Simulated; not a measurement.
# Au2Lu, r2SCAN: a self-consistent calculation at fixed positions

Program: an electronic-structure code (development build), plane waves with its own PAW datasets. The cell is a known structure type with other elements put in, then strained and with its atoms displaced. It was generated, and needn't be a real material.

## Input

Lengths are in Å, energies in eV and positions fractional. Keys for the starting density, mixing and convergence are left out.

```yaml
crystal:
  lattice:
    - [2.349955, 3.977313, 0.008534]
    - [-2.192542, 3.886431, 0.099979]
    - [-0.065952, 0.045184, 3.165251]
  atoms:
    - { symbol: Au, position: [0.336833, 0.310236, 0.49895] }
    - { symbol: Au, position: [0.661586, 0.660519, 0.536488] }
    - { symbol: Lu, position: [0.008084, 0.98949, 0.998524] }
kpoints:
  mp_grid: { grid: [5, 5, 6], shift: [0.0, 0.0, 0.0] }
magnetization:
  spin_polarized: false
scf:
  occupations: { method: fermi_dirac }
  lower_state_search: "off"
hamiltonian:
  pseudopotentials: { kind: paw }
  xc: r2scan
basis:
  ecutwfc: 500
```

## Result

- Free energy: -41072.7442 eV per cell, -13690.9147 eV per atom (its zero depends on the PAW datasets)
- Energy extrapolated to zero smearing: -41072.7182 eV per cell
- Valence electrons: 63
- k-points at the start of the run: 76
- Spin: not polarised

Electrons near each atom are the smooth valence density's integral over a sphere (radii in Å: Au 1.40, Lu 1.40). The spheres may overlap, only waves up to 11 Å⁻¹ are summed, and the values aren't ionic charges.

| Atom | Electrons |
|---|---|
| Au 1 | 18.15 |
| Au 2 | 18.15 |
| Lu 3 | 22.91 |

Long-wave Fourier components of the smooth valence density, as its integral over the cell times exp(-iG·r), in electrons:

| h k l | d, Å | Re | Im |
|---|---|---|---|
| 1 0 0 | 4.000 | 4.71 | -1.08 |
| 1 1 0 | 3.928 | 4.81 | -1.15 |
| 0 1 0 | 3.861 | 6.70 | 0.11 |
| 0 0 1 | 3.162 | -6.60 | 2.89 |
| 0 1 1 | 2.509 | 21.9 | 1.02 |
| 1 0 -1 | 2.508 | 27.2 | 0.49 |
| 1 1 1 | 2.499 | 27.2 | 0.20 |
| 1 0 1 | 2.455 | 22.9 | -1.46 |
| 1 1 -1 | 2.429 | 22.5 | 1.71 |
| 0 1 -1 | 2.389 | 24.6 | 2.89 |
| 2 1 0 | 2.309 | 31.7 | 1.28 |
| 1 -1 0 | 2.268 | 31.0 | -3.12 |
| 1 2 0 | 2.229 | 30.1 | 4.25 |
| 2 0 0 | 2.000 | 6.07 | -1.34 |

This state isn't known to be the ground state.
